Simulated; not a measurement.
# As2O6Ba6Si2, PBE: a self-consistent calculation at fixed positions

Program: an electronic-structure code (development build), plane waves with its own PAW datasets. The cell is a known structure type with other elements put in, at an estimated volume. It was generated, and needn't be a real material.

## Input

Lengths are in Å, energies in eV and positions fractional. Keys for the starting density, mixing and convergence are left out.

```yaml
crystal:
  lattice:
    - [5.585854, 0.0, 0.0]
    - [-2.792927, 4.837493, 0.0]
    - [0.0, 0.0, 13.748395]
  atoms:
    - { symbol: As, position: [0.0, 0.0, 0.0] }
    - { symbol: As, position: [0.0, 0.0, 0.5] }
    - { symbol: O, position: [0.5225, 0.045, 0.25] }
    - { symbol: O, position: [0.4775, 0.5225, 0.75] }
    - { symbol: O, position: [0.955, 0.4775, 0.25] }
    - { symbol: O, position: [0.4775, 0.955, 0.75] }
    - { symbol: O, position: [0.5225, 0.4775, 0.25] }
    - { symbol: O, position: [0.045, 0.5225, 0.75] }
    - { symbol: Ba, position: [0.33333, 0.66667, 0.09945] }
    - { symbol: Ba, position: [0.66666, 0.33333, 0.59945] }
    - { symbol: Ba, position: [0.33333, 0.66667, 0.40055] }
    - { symbol: Ba, position: [0.66667, 0.33334, 0.90055] }
    - { symbol: Si, position: [0.33333, 0.66667, 0.75] }
    - { symbol: Si, position: [0.66666, 0.33333, 0.25] }
    - { symbol: Ba, position: [0.0, 0.0, 0.25] }
    - { symbol: Ba, position: [0.0, 0.0, 0.75] }
kpoints:
  mp_grid: { grid: [4, 4, 2], shift: [0.0, 0.0, 0.5] }
magnetization:
  spin_polarized: false
scf:
  occupations: { method: fermi_dirac, width: 0.1341 }
  lower_state_search: "off"
hamiltonian:
  pseudopotentials: { kind: paw }
  xc: pbe
basis:
  ecutwfc: 420
```

## Result

- Free energy: -50096.3953 eV per cell, -3131.0247 eV per atom (its zero depends on the PAW datasets)
- Energy extrapolated to zero smearing: -50096.2087 eV per cell
- Valence electrons: 134
- k-points at the start of the run: 4
- Spin: not polarised

Electrons near each atom are the smooth valence density's integral over a sphere (radii in Å: As 1.40, O 0.95, Ba 1.40, Si 1.40). The spheres may overlap, only waves up to 11 Å⁻¹ are summed, and the values aren't ionic charges.

| Atom | Electrons |
|---|---|
| As 1 | 13.96 |
| As 2 | 13.96 |
| O 3 | 6.02 |
| O 4 | 6.02 |
| O 5 | 6.02 |
| O 6 | 6.02 |
| O 7 | 6.02 |
| O 8 | 6.02 |
| Ba 9 | 7.38 |
| Ba 10 | 7.38 |
| Ba 11 | 7.38 |
| Ba 12 | 7.38 |
| Si 13 | 10.09 |
| Si 14 | 10.09 |
| Ba 15 | 7.43 |
| Ba 16 | 7.43 |

Long-wave Fourier components of the smooth valence density, as its integral over the cell times exp(-iG·r), in electrons:

| h k l | d, Å | Re | Im |
|---|---|---|---|
| 0 0 2 | 6.874 | -18.2 | 0.00 |
| 1 0 0 | 4.838 | 12.3 | 0.00 |
| 1 -1 0 | 4.838 | 12.3 | 0.00 |
| 0 1 0 | 4.838 | 12.3 | 0.00 |
| 1 0 1 | 4.563 | -2.27 | 0.00 |
| 1 0 -1 | 4.563 | 2.27 | 0.00 |
| 1 -1 1 | 4.563 | 2.27 | 0.00 |
| 1 -1 -1 | 4.563 | -2.27 | 0.00 |
| 0 1 1 | 4.563 | 2.27 | 0.00 |
| 0 1 -1 | 4.563 | -2.27 | 0.00 |
| 1 0 2 | 3.956 | 22.6 | 0.00 |
| 1 0 -2 | 3.956 | 22.6 | 0.00 |
| 1 -1 2 | 3.956 | 22.6 | 0.00 |
| 1 -1 -2 | 3.956 | 22.6 | 0.00 |

This state isn't known to be the ground state.
